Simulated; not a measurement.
# Ge8Sc2, r2SCAN: a self-consistent calculation at fixed positions

Program: an electronic-structure code (development build), plane waves with its own PAW datasets. The cell is a known structure type with other elements put in, at an estimated volume. It was generated, and needn't be a real material.

## Input

Lengths are in Å, energies in eV and positions fractional. Keys for the starting density, mixing and convergence are left out.

```yaml
crystal:
  lattice:
    - [4.03735, 0.0, 0.0]
    - [2.018675, -7.59402, 0.0]
    - [0.0, 0.0, -6.172611]
  atoms:
    - { symbol: Ge, position: [0.19586, 0.60828, 0.95534] }
    - { symbol: Ge, position: [0.80414, 0.39172, 0.45534] }
    - { symbol: Ge, position: [0.80414, 0.39172, 0.04466] }
    - { symbol: Ge, position: [0.19586, 0.60828, 0.54466] }
    - { symbol: Ge, position: [0.5902, 0.8196, 0.75] }
    - { symbol: Ge, position: [0.4098, 0.1804, 0.25] }
    - { symbol: Ge, position: [0.0, 0.0, 0.0] }
    - { symbol: Ge, position: [0.0, 0.0, 0.5] }
    - { symbol: Sc, position: [0.38816, 0.22368, 0.75] }
    - { symbol: Sc, position: [0.61184, 0.77632, 0.25] }
kpoints:
  mp_grid: { grid: [5, 3, 3], shift: [0.5, 0.0, 0.5] }
magnetization:
  spin_polarized: false
scf:
  occupations: { method: gaussian, width: 0.1035 }
  lower_state_search: "off"
hamiltonian:
  pseudopotentials: { kind: paw }
  xc: r2scan
basis:
  ecutwfc: 500
```

## Result

- Free energy: -38705.3973 eV per cell, -3870.5397 eV per atom (its zero depends on the PAW datasets)
- Energy extrapolated to zero smearing: -38705.3839 eV per cell
- Valence electrons: 134
- k-points at the start of the run: 16
- Spin: not polarised

Electrons near each atom are the smooth valence density's integral over a sphere (radii in Å: Ge 1.40, Sc 1.40). The spheres may overlap, only waves up to 11 Å⁻¹ are summed, and the values aren't ionic charges.

| Atom | Electrons |
|---|---|
| Ge 1 | 12.96 |
| Ge 2 | 12.96 |
| Ge 3 | 12.96 |
| Ge 4 | 12.96 |
| Ge 5 | 12.81 |
| Ge 6 | 12.81 |
| Ge 7 | 12.80 |
| Ge 8 | 12.80 |
| Sc 9 | 9.44 |
| Sc 10 | 9.44 |

Long-wave Fourier components of the smooth valence density, as its integral over the cell times exp(-iG·r), in electrons:

| h k l | d, Å | Re | Im |
|---|---|---|---|
| 0 1 0 | 7.594 | -0.17 | 0.00 |
| 0 1 1 | 4.790 | -12.9 | 0.00 |
| 0 1 -1 | 4.790 | 12.9 | 0.00 |
| 1 0 0 | 3.902 | 6.51 | 0.00 |
| 1 1 0 | 3.902 | 6.51 | 0.00 |
| 0 2 0 | 3.797 | 2.81 | 0.00 |
| 1 0 1 | 3.298 | 8.38 | 0.00 |
| 1 0 -1 | 3.298 | -8.38 | 0.00 |
| 1 1 1 | 3.298 | -8.38 | 0.00 |
| 1 1 -1 | 3.298 | 8.38 | 0.00 |
| 0 2 1 | 3.234 | -0.22 | 0.00 |
| 0 2 -1 | 3.234 | 0.22 | 0.00 |
| 1 2 0 | 3.156 | -4.81 | 0.00 |
| 1 -1 0 | 3.156 | -4.82 | 0.00 |

This state isn't known to be the ground state.
